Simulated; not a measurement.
# Pb2O7N2S2, a composed functional: a self-consistent calculation at fixed positions

Program: an electronic-structure code (development build), plane waves with its own PAW datasets. The cell is a known structure type with other elements put in, at an estimated volume. It was generated, and needn't be a real material.

## Input

Lengths are in Å, energies in eV and positions fractional. Keys for the starting density, mixing and convergence are left out.

```yaml
crystal:
  lattice:
    - [-5.405271, 0.0, 0.0]
    - [0.0, 0.0, 5.13095]
    - [0.0, 7.870398, 2.565475]
  atoms:
    - { symbol: Pb, position: [0.0, 0.11948, 0.75804] }
    - { symbol: Pb, position: [0.0, 0.87752, 0.24196] }
    - { symbol: O, position: [0.5, 0.2883, 0.7654] }
    - { symbol: O, position: [0.5, 0.0537, 0.2346] }
    - { symbol: O, position: [0.2881, 0.6774, 0.6252] }
    - { symbol: O, position: [0.7119, 0.3026, 0.3748] }
    - { symbol: O, position: [0.7119, 0.6774, 0.6252] }
    - { symbol: O, position: [0.2881, 0.3026, 0.3748] }
    - { symbol: "N", position: [0.5, 0.5503, 0.6754] }
    - { symbol: "N", position: [0.5, 0.2257, 0.3246] }
    - { symbol: S, position: [0.746, 0.768, 0.0] }
    - { symbol: S, position: [0.254, 0.768, 0.0] }
    - { symbol: O, position: [0.0, 0.282, 0.0] }
kpoints:
  mp_grid: { grid: [4, 4, 3], shift: [0.5, 0.0, 0.5] }
magnetization:
  spin_polarized: false
scf:
  occupations: { method: fermi_dirac }
  lower_state_search: "off"
hamiltonian:
  pseudopotentials: { kind: paw }
  xc: { exchange: pbe, correlation: pbe }
basis:
  ecutwfc: 420
```

## Result

- Free energy: -30341.9268 eV per cell, -2333.9944 eV per atom (its zero depends on the PAW datasets)
- Energy extrapolated to zero smearing: -30341.8206 eV per cell
- Valence electrons: 92
- k-points at the start of the run: 14
- Spin: not polarised

Electrons near each atom are the smooth valence density's integral over a sphere (radii in Å: Pb 1.40, O 0.95, N 1.02, S 1.32). The spheres may overlap, only waves up to 11 Å⁻¹ are summed, and the values aren't ionic charges.

| Atom | Electrons |
|---|---|
| Pb 1 | 11.86 |
| Pb 2 | 11.86 |
| O 3 | 5.80 |
| O 4 | 5.80 |
| O 5 | 5.78 |
| O 6 | 5.78 |
| O 7 | 5.78 |
| O 8 | 5.78 |
| N 9 | 6.08 |
| N 10 | 6.08 |
| S 11 | 5.05 |
| S 12 | 5.05 |
| O 13 | 5.35 |

Long-wave Fourier components of the smooth valence density, as its integral over the cell times exp(-iG·r), in electrons:

| h k l | d, Å | Re | Im |
|---|---|---|---|
| 0 0 1 | 7.870 | -1.71 | 0.00 |
| 1 0 0 | 5.405 | 3.02 | 0.00 |
| 0 1 0 | 4.878 | 7.59 | -6.84 |
| 0 1 1 | 4.878 | 7.59 | -6.84 |
| 1 0 1 | 4.456 | 12.0 | 0.00 |
| 1 0 -1 | 4.456 | 12.0 | 0.00 |
| 0 0 2 | 3.935 | -20.3 | 0.00 |
| 0 1 2 | 3.668 | 8.63 | 12.3 |
| 0 1 -1 | 3.668 | 8.63 | 12.3 |
| 1 1 0 | 3.622 | 12.7 | 3.93 |
| 1 1 1 | 3.622 | 12.7 | 3.93 |
| 1 -1 0 | 3.622 | 12.7 | -3.93 |
| 1 -1 -1 | 3.622 | 12.7 | -3.93 |
| 1 0 2 | 3.181 | 1.26 | 0.00 |

This state isn't known to be the ground state.
